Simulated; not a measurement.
# Cd2Br2O2, PBE: a self-consistent calculation at fixed positions

Program: an electronic-structure code (development build), plane waves with its own PAW datasets. The cell is a known structure type with other elements put in, then strained and with its atoms displaced. It was generated, and needn't be a real material.

## Input

Lengths are in Å, energies in eV and positions fractional. Keys for the starting density, mixing and convergence are left out.

```yaml
crystal:
  lattice:
    - [3.861822, 0.057904, -0.160521]
    - [0.057904, 4.006711, -0.063362]
    - [-0.308143, -0.121633, 7.724392]
  atoms:
    - { symbol: Cd, position: [0.984549, 0.475768, 0.144932] }
    - { symbol: Cd, position: [0.431394, 0.055891, 0.827751] }
    - { symbol: Br, position: [0.958883, 0.47229, 0.628369] }
    - { symbol: Br, position: [0.455492, 0.004971, 0.38276] }
    - { symbol: O, position: [0.936001, 0.009321, 0.017084] }
    - { symbol: O, position: [0.499192, 0.424794, 0.013631] }
kpoints:
  mp_grid: { grid: [5, 5, 3], shift: [0.0, 0.5, 0.5] }
magnetization:
  spin_polarized: false
scf:
  occupations: { method: fermi_dirac }
  lower_state_search: "off"
hamiltonian:
  pseudopotentials: { kind: paw }
  xc: pbe
basis:
  ecutwfc: 420
```

## Result

- Free energy: -23206.4853 eV per cell, -3867.7475 eV per atom (its zero depends on the PAW datasets)
- Energy extrapolated to zero smearing: -23206.3591 eV per cell
- Valence electrons: 66
- k-points at the start of the run: 38
- Spin: not polarised

Electrons near each atom are the smooth valence density's integral over a sphere (radii in Å: Cd 1.40, Br 1.40, O 0.95). The spheres may overlap, only waves up to 11 Å⁻¹ are summed, and the values aren't ionic charges.

| Atom | Electrons |
|---|---|
| Cd 1 | 18.73 |
| Cd 2 | 18.61 |
| Br 3 | 5.96 |
| Br 4 | 5.92 |
| O 5 | 5.46 |
| O 6 | 5.54 |

Long-wave Fourier components of the smooth valence density, as its integral over the cell times exp(-iG·r), in electrons:

| h k l | d, Å | Re | Im |
|---|---|---|---|
| 0 0 1 | 7.702 | 22.8 | 0.90 |
| 0 1 0 | 4.004 | -0.14 | -11.2 |
| 1 0 0 | 3.851 | 0.93 | -3.11 |
| 0 0 2 | 3.851 | -2.27 | -4.10 |
| 0 1 -1 | 3.597 | -5.09 | -24.3 |
| 1 0 -1 | 3.562 | -2.94 | 18.5 |
| 0 1 1 | 3.510 | 0.73 | 12.7 |
| 1 0 1 | 3.339 | 7.68 | -18.2 |
| 1 0 -2 | 2.840 | -4.73 | 31.4 |
| 0 1 -2 | 2.818 | -3.88 | -26.1 |
| 1 1 0 | 2.815 | -22.1 | -2.45 |
| 1 -1 0 | 2.738 | -18.5 | -9.12 |
| 0 1 2 | 2.735 | -1.78 | 27.1 |
| 1 1 -1 | 2.715 | -1.85 | 4.15 |

This state isn't known to be the ground state.
